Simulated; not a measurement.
# Cd2Se2, a composed functional: a self-consistent calculation at fixed positions

Program: an electronic-structure code (development build), plane waves with its own PAW datasets. The cell is strained, with displaced atoms. It was generated, and needn't be a real material.

## Input

Lengths are in Å, energies in eV and positions fractional. Keys for the starting density, mixing and convergence are left out.

```yaml
crystal:
  lattice:
    - [2.119261, 3.72174, -0.002714]
    - [-2.10737, 3.714874, 0.011581]
    - [-0.023328, 0.008355, 7.047236]
  atoms:
    - { symbol: Cd, position: [0.757909, 0.695738, 0.021261] }
    - { symbol: Cd, position: [0.40436, 0.305421, 0.57906] }
    - { symbol: Se, position: [0.676161, 0.700016, 0.365214] }
    - { symbol: Se, position: [0.391573, 0.313177, 0.893257] }
kpoints:
  mp_grid: { grid: [3, 3, 2], shift: [0, 0, 0] }
magnetization:
  spin_polarized: false
scf:
  occupations: { method: cold, width: 0.1199 }
hamiltonian:
  pseudopotentials: { kind: paw }
  xc: { exchange: pbe, correlation: pbe, exx: { coeff: 0.317 } }
basis:
  ecutwfc: 420
```

## Result

The hybrid ran on the mesh above. Its free energy and density were then corrected to a 5×5×3 mesh, by adding the change that a PBE run showed between the two meshes.

- Free energy: -27459.8790 eV per cell, -6864.9698 eV per atom (its zero depends on the PAW datasets)
- Valence electrons: 72
- k-points at the start of the run: 10
- Spin: not polarised

Electrons near each atom are the smooth valence density's integral over a sphere (radii in Å: Cd 1.40, Se 1.40). The spheres may overlap, only waves up to 11 Å⁻¹ are summed, and the values aren't ionic charges.

| Atom | Electrons |
|---|---|
| Cd 1 | 18.87 |
| Cd 2 | 18.85 |
| Se 3 | 15.08 |
| Se 4 | 15.45 |

Long-wave Fourier components of the smooth valence density, as its integral over the cell times exp(-iG·r), in electrons:

| h k l | d, Å | Re | Im |
|---|---|---|---|
| 0 0 1 | 7.047 | 3.76 | 4.29 |
| 1 1 0 | 3.718 | -30.6 | 13.5 |
| 1 0 0 | 3.680 | -26.7 | 9.76 |
| 0 1 0 | 3.669 | -18.7 | 0.39 |
| 0 0 2 | 3.524 | 23.5 | 7.48 |
| 1 1 1 | 3.292 | -27.6 | 2.15 |
| 1 1 -1 | 3.285 | 12.6 | -6.32 |
| 1 0 -1 | 3.268 | -10.6 | 16.0 |
| 0 1 1 | 3.264 | 21.4 | 7.55 |
| 1 0 1 | 3.256 | 25.2 | 1.16 |
| 0 1 -1 | 3.245 | -24.5 | 11.1 |
| 1 1 2 | 2.561 | -5.99 | 1.97 |
| 1 1 -2 | 2.554 | -18.9 | 9.85 |
| 1 0 -2 | 2.551 | -0.80 | 8.92 |

This state isn't known to be the ground state.
